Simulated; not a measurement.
# SnMnF6, PBE: a self-consistent calculation at fixed positions

Program: an electronic-structure code (development build), plane waves with its own PAW datasets. The cell is strained, with displaced atoms. It was generated, and needn't be a real material.

## Input

Lengths are in Å, energies in eV and positions fractional. Keys for the starting density, mixing and convergence are left out.

```yaml
crystal:
  lattice:
    - [2.664066, 4.458334, 0.00378]
    - [-2.758114, 4.512633, -0.036542]
    - [0.066469, -3.006797, 4.918511]
  atoms:
    - { symbol: Sn, position: [0.999633, 0.987011, 0.021129] }
    - { symbol: Mn, position: [0.466641, 0.481934, 0.47042] }
    - { symbol: F, position: [0.383049, 0.820308, 0.272886] }
    - { symbol: F, position: [0.027275, 0.410454, 0.188622] }
    - { symbol: F, position: [0.878543, 0.941831, 0.287052] }
    - { symbol: F, position: [0.559509, 0.158273, 0.741846] }
    - { symbol: F, position: [0.971244, 0.556446, 0.698583] }
    - { symbol: F, position: [0.229017, 0.966523, 0.790825] }
kpoints:
  mp_grid: { grid: [4, 4, 4], shift: [0.5, 0.0, 0.5] }
magnetization:
  spin_polarized: false
scf:
  occupations: { method: cold, width: 0.0922 }
  lower_state_search: "off"
hamiltonian:
  pseudopotentials: { kind: paw }
  xc: pbe
basis:
  ecutwfc: 420
```

## Result

- Free energy: -14768.7343 eV per cell, -1846.0918 eV per atom (its zero depends on the PAW datasets)
- Energy extrapolated to zero smearing: -14768.7298 eV per cell
- Valence electrons: 71
- k-points at the start of the run: 32
- Spin: not polarised

Electrons near each atom are the smooth valence density's integral over a sphere (radii in Å: Sn 1.40, Mn 1.40, F 0.96). The spheres may overlap, only waves up to 11 Å⁻¹ are summed, and the values aren't ionic charges.

| Atom | Electrons |
|---|---|
| Sn 1 | 12.37 |
| Mn 2 | 13.47 |
| F 3 | 6.70 |
| F 4 | 6.67 |
| F 5 | 6.65 |
| F 6 | 6.60 |
| F 7 | 6.61 |
| F 8 | 6.64 |

Long-wave Fourier components of the smooth valence density, as its integral over the cell times exp(-iG·r), in electrons:

| h k l | d, Å | Re | Im |
|---|---|---|---|
| 0 0 1 | 4.907 | -2.45 | -3.45 |
| 0 1 0 | 4.441 | 5.10 | 2.31 |
| 1 0 0 | 4.400 | 5.61 | -6.26 |
| 1 1 -1 | 4.298 | 1.53 | 1.12 |
| 0 1 -1 | 3.979 | 14.0 | -1.75 |
| 1 0 -1 | 3.884 | 19.7 | 3.31 |
| 1 1 0 | 3.818 | 13.8 | 3.06 |
| 1 0 1 | 2.886 | 18.8 | -3.59 |
| 0 1 1 | 2.871 | 22.5 | 0.52 |
| 1 1 -2 | 2.854 | 19.4 | -6.41 |
| 1 -1 0 | 2.710 | 4.21 | -2.93 |
| 1 2 -1 | 2.641 | 4.47 | 2.30 |
| 2 1 -1 | 2.596 | 2.11 | 2.23 |
| 0 1 -2 | 2.511 | -5.05 | -7.71 |

This state isn't known to be the ground state.
